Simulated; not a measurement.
# Ni4O4, PBE: a self-consistent calculation at fixed positions

Program: an electronic-structure code (development build), plane waves with its own PAW datasets. The cell is a known structure type with other elements put in, at an estimated volume. It was generated, and needn't be a real material.

## Input

Lengths are in Å, energies in eV and positions fractional. Keys for the starting density, mixing and convergence are left out.

```yaml
crystal:
  lattice:
    - [3.054024, 0.0, 0.0]
    - [-1.527012, 2.644862, 0.0]
    - [0.0, 0.0, 9.787348]
  atoms:
    - { symbol: Ni, position: [0.33333, 0.66667, 0.0], spin: 2, spin_axis: [1.0, 0.0, 0.0] }
    - { symbol: Ni, position: [0.33333, 0.66667, 0.5], spin: 2, spin_axis: [-0.5, 0.86602, 0.0] }
    - { symbol: Ni, position: [0.66666, 0.33333, 0.25], spin: 2, spin_axis: [-0.49999, -0.86603, 0.0] }
    - { symbol: Ni, position: [0.66666, 0.33333, 0.75], spin: 2, spin_axis: [1.0, 1.0e-05, 0.0] }
    - { symbol: O, position: [0.33333, 0.66667, 0.1725] }
    - { symbol: O, position: [0.33333, 0.66667, 0.6725] }
    - { symbol: O, position: [0.66666, 0.33333, 0.4225] }
    - { symbol: O, position: [0.66666, 0.33333, 0.9225] }
kpoints:
  mp_grid: { grid: [7, 7, 2], shift: [0.0, 0.0, 0.5] }
magnetization:
  noncollinear: true
  spin_orbit: false
scf:
  occupations: { method: methfessel_paxton, width: 0.2157 }
hamiltonian:
  pseudopotentials: { kind: paw }
  xc: pbe
basis:
  ecutwfc: 420
```

## Result

- Free energy: -25621.4553 eV per cell, -3202.6819 eV per atom (its zero depends on the PAW datasets)
- Energy extrapolated to zero smearing: -25621.4542 eV per cell
- Valence electrons: 96
- k-points at the start of the run: 12
- Spin: spinor wavefunctions
- Total spin moment of the cell: about (1.4, 0.0, 0.0) μB

Electrons near each atom are the smooth valence density's integral over a sphere (radii in Å: Ni 1.38, O 0.95). The spheres may overlap, only waves up to 11 Å⁻¹ are summed, and the values aren't ionic charges. The spin moments are the program's own, under a smooth weight round each atom that overlaps its neighbours', so an atom can show some of a neighbour's spin and they needn't add up to the total.

| Atom | Electrons | Spin moment (x, y, z), μB |
|---|---|---|
| Ni 1 | 18.73 | 0.29, 0.79, 0.00 |
| Ni 2 | 18.73 | 0.29, 0.79, 0.00 |
| Ni 3 | 18.73 | 0.28, -0.79, 0.00 |
| Ni 4 | 18.73 | 0.29, -0.79, 0.00 |
| O 5 | 5.81 | 0.13, -0.12, 0.00 |
| O 6 | 5.81 | 0.13, -0.12, 0.00 |
| O 7 | 5.81 | 0.13, 0.12, 0.00 |
| O 8 | 5.81 | 0.13, 0.12, 0.00 |

Long-wave Fourier components of the smooth valence density, as its integral over the cell times exp(-iG·r), in electrons:

| h k l | d, Å | Re | Im |
|---|---|---|---|
| 1 0 0 | 2.645 | -33.4 | 0.00 |
| 1 -1 0 | 2.645 | -33.4 | 0.00 |
| 0 1 0 | 2.645 | -33.4 | 0.00 |
| 0 0 4 | 2.447 | 43.0 | 14.1 |
| 1 0 2 | 2.327 | -10.4 | -33.6 |
| 1 0 -2 | 2.327 | 10.4 | -33.6 |
| 0 1 2 | 2.327 | 10.4 | 33.6 |
| 0 1 -2 | 2.327 | -10.4 | 33.6 |
| 1 -1 2 | 2.327 | 10.4 | 33.6 |
| 1 -1 -2 | 2.327 | -10.4 | 33.6 |
| 1 0 4 | 1.796 | -17.3 | -4.70 |
| 1 0 -4 | 1.796 | -17.3 | 4.70 |
| 0 1 4 | 1.796 | -17.3 | -4.70 |
| 0 1 -4 | 1.796 | -17.3 | 4.70 |

This state isn't known to be the ground state.
